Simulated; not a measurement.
# Hf2, r2SCANh: a self-consistent calculation at fixed positions

Program: an electronic-structure code (development build), plane waves with its own PAW datasets. The cell is strained, with displaced atoms. It was generated, and needn't be a real material.

## Input

Lengths are in Å, energies in eV and positions fractional. Keys for the starting density, mixing and convergence are left out.

```yaml
crystal:
  lattice:
    - [1.634985, 2.850467, 0.012268]
    - [-1.606008, 2.833738, 0.011434]
    - [0.001322, 0.021691, 5.179958]
  atoms:
    - { symbol: Hf, position: [0.310289, 0.418126, 0.27198] }
    - { symbol: Hf, position: [0.740967, 0.675338, 0.732407] }
kpoints:
  mp_grid: { grid: [5, 5, 2], shift: [0, 0, 0] }
magnetization:
  spin_polarized: false
scf:
  occupations: { method: fermi_dirac }
hamiltonian:
  pseudopotentials: { kind: paw }
  xc: r2scanh
basis:
  ecutwfc: 500
```

## Result

The hybrid ran on the mesh above. Its free energy and density were then corrected to a 6×6×4 mesh, by adding the change that an r2SCAN run showed between the two meshes.

- Free energy: -31462.3038 eV per cell, -15731.1519 eV per atom (its zero depends on the PAW datasets)
- Valence electrons: 52
- k-points at the start of the run: 26
- Spin: not polarised

Electrons near each atom are the smooth valence density's integral over a sphere (radii in Å: Hf 1.40). The spheres may overlap, only waves up to 11 Å⁻¹ are summed, and the values aren't ionic charges.

| Atom | Electrons |
|---|---|
| Hf 1 | 23.89 |
| Hf 2 | 23.89 |

Long-wave Fourier components of the smooth valence density, as its integral over the cell times exp(-iG·r), in electrons:

| h k l | d, Å | Re | Im |
|---|---|---|---|
| 0 0 1 | 5.180 | -5.57 | 0.08 |
| 1 1 0 | 2.842 | -16.7 | 8.17 |
| 1 0 0 | 2.828 | -7.18 | 1.17 |
| 0 1 0 | 2.803 | -21.9 | 6.62 |
| 0 0 2 | 2.590 | -30.1 | 0.83 |
| 1 1 1 | 2.500 | 24.1 | -12.2 |
| 1 0 1 | 2.487 | -27.8 | 4.91 |
| 1 1 -1 | 2.483 | -20.4 | 9.64 |
| 1 0 -1 | 2.477 | 29.5 | -4.37 |
| 0 1 1 | 2.469 | -17.9 | 5.68 |
| 0 1 -1 | 2.461 | 23.0 | -6.60 |
| 1 1 2 | 1.922 | 7.07 | -3.70 |
| 1 0 2 | 1.914 | 10.2 | -1.95 |
| 1 1 -2 | 1.906 | 15.6 | -7.10 |

This state isn't known to be the ground state.
